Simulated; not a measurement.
# Cu2Ba2Te6Y2, PBE: a self-consistent calculation at fixed positions

Program: an electronic-structure code (development build), plane waves with its own PAW datasets. The cell is a slab in vacuum. It was generated, and needn't be a real material.

## Input

Lengths are in Å, energies in eV and positions fractional. Keys for the starting density, mixing and convergence are left out.

```yaml
crystal:
  lattice:
    - [4.508968, 0.0, 0.0]
    - [-0.032992, 11.393708, 0.0]
    - [0.0, 0.0, 18.918931]
  atoms:
    - { symbol: Cu, position: [0.820546, 0.243954, 0.26503] }
    - { symbol: Cu, position: [0.826643, 0.743324, 0.213653] }
    - { symbol: Ba, position: [0.813948, 0.249459, 0.044651] }
    - { symbol: Ba, position: [0.297393, 0.753572, 0.045005] }
    - { symbol: Te, position: [0.837993, 0.054553, 0.34531] }
    - { symbol: Te, position: [0.821088, 0.562934, 0.131183] }
    - { symbol: Te, position: [0.811801, 0.939059, 0.131923] }
    - { symbol: Te, position: [0.822778, 0.434724, 0.345142] }
    - { symbol: "Y", position: [0.326142, 0.99846, 0.240584] }
    - { symbol: "Y", position: [0.33457, 0.495825, 0.239641] }
    - { symbol: Te, position: [0.327174, 0.24646, 0.183121] }
    - { symbol: Te, position: [0.333195, 0.744863, 0.296461] }
kpoints:
  mp_grid: { grid: [4, 2, 1], shift: [0.5, 0.5, 0.0] }
magnetization:
  spin_polarized: false
scf:
  occupations: { method: fermi_dirac }
  lower_state_search: "off"
hamiltonian:
  pseudopotentials: { kind: paw }
  xc: pbe
basis:
  ecutwfc: 420
```

## Result

- Free energy: -74736.9079 eV per cell, -6228.0757 eV per atom (its zero depends on the PAW datasets)
- Energy extrapolated to zero smearing: -74736.8115 eV per cell
- Valence electrons: 176
- k-points at the start of the run: 4
- Spin: not polarised

Electrons near each atom are the smooth valence density's integral over a sphere (radii in Å: Cu 1.40, Ba 1.40, Te 1.40, Y 1.40). The spheres may overlap, only waves up to 11 Å⁻¹ are summed, and the values aren't ionic charges.

| Atom | Electrons |
|---|---|
| Cu 1 | 18.37 |
| Cu 2 | 18.38 |
| Ba 3 | 7.31 |
| Ba 4 | 7.32 |
| Te 5 | 14.12 |
| Te 6 | 14.21 |
| Te 7 | 14.19 |
| Te 8 | 14.11 |
| Y 9 | 8.81 |
| Y 10 | 8.81 |
| Te 11 | 14.23 |
| Te 12 | 14.13 |

Long-wave Fourier components of the smooth valence density, as its integral over the cell times exp(-iG·r), in electrons:

| h k l | d, Å | Re | Im |
|---|---|---|---|
| 0 0 1 | 18.919 | 27.5 | -143 |
| 0 1 0 | 11.394 | 0.46 | 0.14 |
| 0 1 1 | 9.760 | -0.59 | 9.17 |
| 0 1 -1 | 9.760 | 0.54 | 9.67 |
| 0 0 2 | 9.460 | -75.9 | -21.5 |
| 0 1 2 | 7.278 | 13.7 | 2.46 |
| 0 1 -2 | 7.278 | -13.4 | 1.96 |
| 0 0 3 | 6.306 | 2.70 | 26.4 |
| 0 2 0 | 5.697 | -19.6 | -2.31 |
| 0 1 3 | 5.518 | 3.48 | -10.6 |
| 0 1 -3 | 5.518 | -2.59 | -10.2 |
| 0 2 1 | 5.455 | -16.2 | 15.3 |
| 0 2 -1 | 5.455 | -11.2 | -17.0 |
| 0 2 2 | 4.880 | 15.3 | 13.5 |

This state isn't known to be the ground state.
